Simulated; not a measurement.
# Na10S2Co2O4, PBEsol: a self-consistent calculation at fixed positions

Program: an electronic-structure code (development build), plane waves with its own PAW datasets. The cell is disordered. It was generated, and needn't be a real material.

## Input

Lengths are in Å, energies in eV and positions fractional. Keys for the starting density, mixing and convergence are left out.

```yaml
crystal:
  lattice:
    - [8.50411, -0.234745, -0.835666]
    - [-0.992944, 5.990414, -0.31477]
    - [-0.323118, 1.073712, 7.010575]
  atoms:
    - { symbol: Na, position: [0.883284, 0.607612, 0.606357] }
    - { symbol: Na, position: [0.302033, 0.670796, 0.579571] }
    - { symbol: S, position: [0.293852, 0.372137, 0.15196] }
    - { symbol: S, position: [0.692388, 0.159123, 0.023354] }
    - { symbol: Na, position: [0.056112, 0.5663, 0.233512] }
    - { symbol: Na, position: [0.512896, 0.36888, 0.459818] }
    - { symbol: Na, position: [0.139561, 0.036855, 0.345856] }
    - { symbol: Na, position: [0.688879, 0.938126, 0.719703] }
    - { symbol: Na, position: [0.411216, 0.242189, 0.859273] }
    - { symbol: Na, position: [0.989658, 0.244299, 0.925671] }
    - { symbol: Na, position: [0.146172, 0.853412, 0.87795] }
    - { symbol: Na, position: [0.539635, 0.678724, 0.058608] }
    - { symbol: Co, position: [0.514369, 0.940463, 0.351043] }
    - { symbol: Co, position: [0.931439, 0.187494, 0.537079] }
    - { symbol: O, position: [0.607235, 0.542425, 0.75783] }
    - { symbol: O, position: [0.873622, 0.2197, 0.231862] }
    - { symbol: O, position: [0.815951, 0.4911, 0.997901] }
    - { symbol: O, position: [0.237772, 0.504754, 0.885907] }
kpoints:
  mp_grid: { grid: [2, 3, 3], shift: [0.5, 0.5, 0.5] }
magnetization:
  spin_polarized: false
scf:
  occupations: { method: fermi_dirac, width: 0.0245 }
  lower_state_search: "off"
hamiltonian:
  pseudopotentials: { kind: paw }
  xc: pbesol
basis:
  ecutwfc: 420
```

## Result

- Free energy: -28946.2686 eV per cell, -1608.1260 eV per atom (its zero depends on the PAW datasets)
- Energy extrapolated to zero smearing: -28946.2380 eV per cell
- Valence electrons: 160
- k-points at the start of the run: 9
- Spin: not polarised

Electrons near each atom are the smooth valence density's integral over a sphere (radii in Å: Na 1.40, S 1.32, Co 1.39, O 0.95). The spheres may overlap, only waves up to 11 Å⁻¹ are summed, and the values aren't ionic charges.

| Atom | Electrons |
|---|---|
| Na 1 | 8.26 |
| Na 2 | 8.32 |
| S 3 | 5.28 |
| S 4 | 5.16 |
| Na 5 | 8.36 |
| Na 6 | 8.34 |
| Na 7 | 8.37 |
| Na 8 | 8.42 |
| Na 9 | 8.41 |
| Na 10 | 8.42 |
| Na 11 | 8.29 |
| Na 12 | 8.31 |
| Co 13 | 16.03 |
| Co 14 | 16.18 |
| O 15 | 5.40 |
| O 16 | 5.43 |
| O 17 | 5.35 |
| O 18 | 5.48 |

Long-wave Fourier components of the smooth valence density, as its integral over the cell times exp(-iG·r), in electrons:

| h k l | d, Å | Re | Im |
|---|---|---|---|
| 1 0 0 | 8.331 | 0.91 | 3.66 |
| 0 0 1 | 7.001 | -6.77 | 2.88 |
| 0 1 0 | 5.957 | -1.74 | -12.4 |
| 1 0 -1 | 5.738 | 4.76 | -8.54 |
| 1 -1 0 | 5.295 | -12.3 | 22.3 |
| 1 0 1 | 5.047 | -7.09 | -1.82 |
| 0 1 1 | 4.729 | -19.2 | -9.56 |
| 1 -1 -1 | 4.576 | 1.22 | -19.5 |
| 1 1 0 | 4.494 | 6.05 | -13.1 |
| 0 1 -1 | 4.366 | -12.0 | 9.14 |
| 2 0 0 | 4.165 | 26.2 | 1.24 |
| 1 -1 1 | 3.941 | 9.50 | 7.21 |
| 2 0 -1 | 3.803 | -8.78 | 5.95 |
| 1 1 -1 | 3.797 | 3.34 | -6.69 |

This state isn't known to be the ground state.
